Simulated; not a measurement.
# Ga2SiBe3Dy3, r2SCAN: a self-consistent calculation at fixed positions

Program: an electronic-structure code (development build), plane waves with its own PAW datasets. The cell is a known structure type with other elements put in, at an estimated volume. It was generated, and needn't be a real material.

## Input

Lengths are in Å, energies in eV and positions fractional. Keys for the starting density, mixing and convergence are left out.

```yaml
crystal:
  lattice:
    - [6.783414, 0.0, 0.0]
    - [-3.391707, 5.874614, 0.0]
    - [0.0, 0.0, 4.141309]
  atoms:
    - { symbol: Ga, position: [0.3333, 0.6667, 0.0] }
    - { symbol: Ga, position: [0.6667, 0.3333, 0.0] }
    - { symbol: Si, position: [0.0, 0.0, 0.5] }
    - { symbol: Be, position: [0.257, 0.0, 0.0] }
    - { symbol: Be, position: [0.743, 0.743, 0.0] }
    - { symbol: Be, position: [0.0, 0.257, 0.0] }
    - { symbol: Dy, position: [0.563, 0.0, 0.5] }
    - { symbol: Dy, position: [0.437, 0.437, 0.5] }
    - { symbol: Dy, position: [0.0, 0.563, 0.5] }
kpoints:
  mp_grid: { grid: [3, 3, 4], shift: [0.0, 0.0, 0.0] }
magnetization:
  spin_polarized: false
scf:
  occupations: { method: fermi_dirac }
  lower_state_search: standard
hamiltonian:
  pseudopotentials: { kind: paw }
  xc: r2scan
basis:
  ecutwfc: 500
```

## Result

- Free energy: -40342.0969 eV per cell, -4482.4552 eV per atom (its zero depends on the PAW datasets)
- Energy extrapolated to zero smearing: -40341.6498 eV per cell
- Valence electrons: 96
- k-points at the start of the run: 19 (the crystal's symmetry wasn't imposed)
- Spin: not polarised

Electrons near each atom are the smooth valence density's integral over a sphere (radii in Å: Ga 1.40, Si 1.40, Be 1.31, Dy 1.40). The spheres may overlap, only waves up to 11 Å⁻¹ are summed, and the values aren't ionic charges.

| Atom | Electrons |
|---|---|
| Ga 1 | 12.34 |
| Ga 2 | 12.34 |
| Si 3 | 3.17 |
| Be 4 | 1.59 |
| Be 5 | 1.59 |
| Be 6 | 1.59 |
| Dy 7 | 17.92 |
| Dy 8 | 17.92 |
| Dy 9 | 17.92 |

Long-wave Fourier components of the smooth valence density, as its integral over the cell times exp(-iG·r), in electrons:

| h k l | d, Å | Re | Im |
|---|---|---|---|
| 0 1 0 | 5.875 | -22.1 | 0.00 |
| 1 0 0 | 5.875 | -22.1 | 0.00 |
| 1 -1 0 | 5.875 | -22.2 | 0.00 |
| 0 0 1 | 4.141 | -23.5 | -0.01 |
| 1 1 0 | 3.392 | 4.67 | 18.7 |
| 1 -2 0 | 3.392 | 4.67 | 18.7 |
| 2 -1 0 | 3.392 | 4.67 | -18.7 |
| 0 1 1 | 3.385 | 0.98 | 0.00 |
| 0 1 -1 | 3.385 | 0.98 | 0.00 |
| 1 0 1 | 3.385 | 0.98 | 0.00 |
| 1 0 -1 | 3.385 | 0.98 | 0.00 |
| 1 -1 1 | 3.385 | 0.97 | 0.00 |
| 1 -1 -1 | 3.385 | 0.97 | 0.00 |
| 0 2 0 | 2.937 | 21.2 | 0.00 |

This state isn't known to be the ground state.
